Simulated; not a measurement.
# Hf2Au4, HSE06: a self-consistent calculation at fixed positions

Program: an electronic-structure code (development build), plane waves with its own PAW datasets. The cell is a known structure type with other elements put in, at an estimated volume. It was generated, and needn't be a real material.

## Input

Lengths are in Å, energies in eV and positions fractional. Keys for the starting density, mixing and convergence are left out.

```yaml
crystal:
  lattice:
    - [0.0, 3.830777, 3.830777]
    - [3.830777, 0.0, 3.830777]
    - [3.830777, 3.830777, 0.0]
  atoms:
    - { symbol: Hf, position: [0.0, 0.0, 0.0] }
    - { symbol: Hf, position: [0.25, 0.25, 0.25] }
    - { symbol: Au, position: [0.625, 0.625, 0.625] }
    - { symbol: Au, position: [0.125, 0.625, 0.625] }
    - { symbol: Au, position: [0.625, 0.625, 0.125] }
    - { symbol: Au, position: [0.625, 0.125, 0.625] }
kpoints:
  mp_grid: { grid: [2, 2, 2], shift: [0, 0, 0] }
magnetization:
  spin_polarized: false
scf:
  occupations: { method: methfessel_paxton, width: 0.2338 }
hamiltonian:
  pseudopotentials: { kind: paw }
  xc: hse06
basis:
  ecutwfc: 420
```

## Result

The hybrid ran on the mesh above. Its free energy and density were then corrected to a 4×4×4 mesh, by adding the change that a PBE run showed between the two meshes.

- Free energy: -84051.9738 eV per cell, -14008.6623 eV per atom (its zero depends on the PAW datasets)
- Valence electrons: 128
- k-points at the start of the run: 3
- Spin: not polarised

Electrons near each atom are the smooth valence density's integral over a sphere (radii in Å: Hf 1.40, Au 1.40). The spheres may overlap, only waves up to 11 Å⁻¹ are summed, and the values aren't ionic charges.

| Atom | Electrons |
|---|---|
| Hf 1 | 23.63 |
| Hf 2 | 23.63 |
| Au 3 | 18.11 |
| Au 4 | 18.11 |
| Au 5 | 18.11 |
| Au 6 | 18.11 |

Long-wave Fourier components of the smooth valence density, as its integral over the cell times exp(-iG·r), in electrons:

| h k l | d, Å | Re | Im |
|---|---|---|---|
| 0 1 0 | 4.423 | -0.29 | 0.29 |
| 1 0 0 | 4.423 | -0.29 | 0.29 |
| 1 1 1 | 4.423 | -0.29 | -0.29 |
| 0 0 1 | 4.423 | -0.29 | 0.29 |
| 1 2 1 | 2.709 | 32.0 | 0.00 |
| 1 -1 0 | 2.709 | 32.0 | 0.00 |
| 2 1 1 | 2.709 | 32.0 | 0.00 |
| 0 1 -1 | 2.709 | 32.0 | 0.00 |
| 1 0 -1 | 2.709 | 32.0 | 0.00 |
| 1 1 2 | 2.709 | 32.0 | 0.00 |
| 0 2 1 | 2.310 | 26.5 | 26.5 |
| 1 1 -1 | 2.310 | 26.5 | -26.5 |
| 1 2 0 | 2.310 | 26.5 | 26.5 |
| 1 -1 1 | 2.310 | 26.5 | -26.5 |

This state isn't known to be the ground state.
